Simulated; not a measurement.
# Rb4Ga4H8, PBE: a self-consistent calculation at fixed positions

Program: an electronic-structure code (development build), plane waves with its own PAW datasets. The cell is strained, with displaced atoms. It was generated, and needn't be a real material.

## Input

Lengths are in Å, energies in eV and positions fractional. Keys for the starting density, mixing and convergence are left out.

```yaml
crystal:
  lattice:
    - [7.195076, 0.030763, 0.133205]
    - [0.018506, 4.456133, 0.05117]
    - [0.170609, 0.108947, 9.323309]
  atoms:
    - { symbol: Rb, position: [0.386423, 0.27621, 0.179468] }
    - { symbol: Rb, position: [0.129488, 0.760594, 0.675644] }
    - { symbol: Rb, position: [0.875673, 0.251387, 0.332185] }
    - { symbol: Rb, position: [0.615885, 0.753726, 0.837501] }
    - { symbol: Ga, position: [0.438976, 0.260807, 0.540209] }
    - { symbol: Ga, position: [0.068921, 0.747097, 0.037487] }
    - { symbol: Ga, position: [0.930738, 0.25004, 0.963376] }
    - { symbol: Ga, position: [0.560822, 0.76134, 0.4603] }
    - { symbol: H, position: [0.218205, 0.253097, 0.477906] }
    - { symbol: H, position: [0.27594, 0.745327, 0.98068] }
    - { symbol: H, position: [0.717169, 0.250033, 0.020172] }
    - { symbol: H, position: [0.77969, 0.749314, 0.5149] }
    - { symbol: H, position: [0.111178, 0.770308, 0.195794] }
    - { symbol: H, position: [0.39248, 0.255722, 0.706506] }
    - { symbol: H, position: [0.609935, 0.761075, 0.294474] }
    - { symbol: H, position: [0.899511, 0.25415, 0.79605] }
kpoints:
  mp_grid: { grid: [3, 4, 2], shift: [0.5, 0.5, 0.5] }
magnetization:
  spin_polarized: false
scf:
  occupations: { method: fermi_dirac }
  lower_state_search: "off"
hamiltonian:
  pseudopotentials: { kind: paw }
  xc: pbe
basis:
  ecutwfc: 420
```

## Result

- Free energy: -28331.4965 eV per cell, -1770.7185 eV per atom (its zero depends on the PAW datasets)
- Energy extrapolated to zero smearing: -28331.4965 eV per cell
- Valence electrons: 96
- k-points at the start of the run: 12
- Spin: not polarised

Electrons near each atom are the smooth valence density's integral over a sphere (radii in Å: Rb 1.40, Ga 1.40, H 0.66). The spheres may overlap, only waves up to 11 Å⁻¹ are summed, and the values aren't ionic charges.

| Atom | Electrons |
|---|---|
| Rb 1 | 7.48 |
| Rb 2 | 7.48 |
| Rb 3 | 7.47 |
| Rb 4 | 7.47 |
| Ga 5 | 12.38 |
| Ga 6 | 12.50 |
| Ga 7 | 12.41 |
| Ga 8 | 12.41 |
| H 9 | 0.66 |
| H 10 | 0.70 |
| H 11 | 0.69 |
| H 12 | 0.66 |
| H 13 | 0.71 |
| H 14 | 0.69 |
| H 15 | 0.69 |
| H 16 | 0.69 |

Long-wave Fourier components of the smooth valence density, as its integral over the cell times exp(-iG·r), in electrons:

| h k l | d, Å | Re | Im |
|---|---|---|---|
| 0 0 1 | 9.317 | 0.24 | -0.28 |
| 1 0 0 | 7.191 | -1.19 | -0.13 |
| 1 0 1 | 5.796 | 32.8 | 0.54 |
| 1 0 -1 | 5.594 | 31.3 | 0.05 |
| 0 0 2 | 4.658 | 26.0 | 0.91 |
| 0 1 0 | 4.455 | -0.59 | 0.06 |
| 0 1 1 | 4.056 | -7.56 | 1.63 |
| 0 1 -1 | 3.984 | 6.04 | 0.03 |
| 1 0 2 | 3.977 | -20.5 | 0.88 |
| 1 0 -2 | 3.846 | 20.6 | 1.22 |
| 1 1 0 | 3.800 | 2.20 | 0.86 |
| 1 -1 0 | 3.774 | -0.96 | 1.11 |
| 2 0 0 | 3.596 | 26.0 | -0.09 |
| 1 1 1 | 3.568 | 13.2 | 0.05 |

This state isn't known to be the ground state.
